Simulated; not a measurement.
# Co4Rh4Se4, PBE: a self-consistent calculation at fixed positions

Program: an electronic-structure code (development build), plane waves with its own PAW datasets. The cell is a known structure type with other elements put in, then strained and with its atoms displaced. It was generated, and needn't be a real material.

## Input

Lengths are in Å, energies in eV and positions fractional. Keys for the starting density, mixing and convergence are left out.

```yaml
crystal:
  lattice:
    - [6.036306, -0.034195, -0.007663]
    - [-0.021645, 3.778797, -0.012494]
    - [-0.009101, -0.023443, 7.130281]
  atoms:
    - { symbol: Co, position: [0.878037, 0.244317, 0.049762] }
    - { symbol: Co, position: [0.620271, 0.773865, 0.565445] }
    - { symbol: Co, position: [0.357035, 0.246785, 0.421026] }
    - { symbol: Co, position: [0.094204, 0.771425, 0.94346] }
    - { symbol: Rh, position: [0.969843, 0.258388, 0.671144] }
    - { symbol: Rh, position: [0.570964, 0.728741, 0.183334] }
    - { symbol: Rh, position: [0.488125, 0.33498, 0.852826] }
    - { symbol: Rh, position: [0.022819, 0.735437, 0.345147] }
    - { symbol: Se, position: [0.235522, 0.250626, 0.110289] }
    - { symbol: Se, position: [0.260847, 0.729656, 0.634742] }
    - { symbol: Se, position: [0.757467, 0.217093, 0.370341] }
    - { symbol: Se, position: [0.763009, 0.716183, 0.870816] }
kpoints:
  mp_grid: { grid: [3, 5, 3], shift: [0.5, 0.0, 0.0] }
magnetization:
  spin_polarized: false
scf:
  occupations: { method: fermi_dirac }
  lower_state_search: "off"
hamiltonian:
  pseudopotentials: { kind: paw }
  xc: pbe
basis:
  ecutwfc: 420
```

## Result

- Free energy: -67990.8151 eV per cell, -5665.9013 eV per atom (its zero depends on the PAW datasets)
- Energy extrapolated to zero smearing: -67990.6388 eV per cell
- Valence electrons: 200
- k-points at the start of the run: 23
- Spin: not polarised

Electrons near each atom are the smooth valence density's integral over a sphere (radii in Å: Co 1.39, Rh 1.40, Se 1.40). The spheres may overlap, only waves up to 11 Å⁻¹ are summed, and the values aren't ionic charges.

| Atom | Electrons |
|---|---|
| Co 1 | 17.31 |
| Co 2 | 17.07 |
| Co 3 | 16.87 |
| Co 4 | 17.40 |
| Rh 5 | 16.37 |
| Rh 6 | 16.32 |
| Rh 7 | 16.56 |
| Rh 8 | 16.35 |
| Se 9 | 15.55 |
| Se 10 | 15.48 |
| Se 11 | 15.55 |
| Se 12 | 16.03 |

Long-wave Fourier components of the smooth valence density, as its integral over the cell times exp(-iG·r), in electrons:

| h k l | d, Å | Re | Im |
|---|---|---|---|
| 0 0 1 | 7.130 | 2.64 | 0.04 |
| 1 0 0 | 6.036 | 6.38 | 6.68 |
| 1 0 -1 | 4.613 | 13.7 | 2.22 |
| 1 0 1 | 4.601 | 14.3 | 4.21 |
| 0 1 0 | 3.779 | -6.86 | 1.25 |
| 0 0 2 | 3.565 | 15.0 | 6.37 |
| 0 1 -1 | 3.348 | 8.51 | 2.44 |
| 0 1 1 | 3.330 | -19.7 | -10.3 |
| 1 -1 0 | 3.219 | 10.4 | 3.41 |
| 1 1 0 | 3.187 | 1.08 | 0.00 |
| 1 0 -2 | 3.073 | 16.1 | -3.87 |
| 1 0 2 | 3.066 | -6.51 | -2.30 |
| 2 0 0 | 3.018 | -1.72 | -2.95 |
| 1 -1 1 | 2.939 | 9.33 | -10.8 |

This state isn't known to be the ground state.
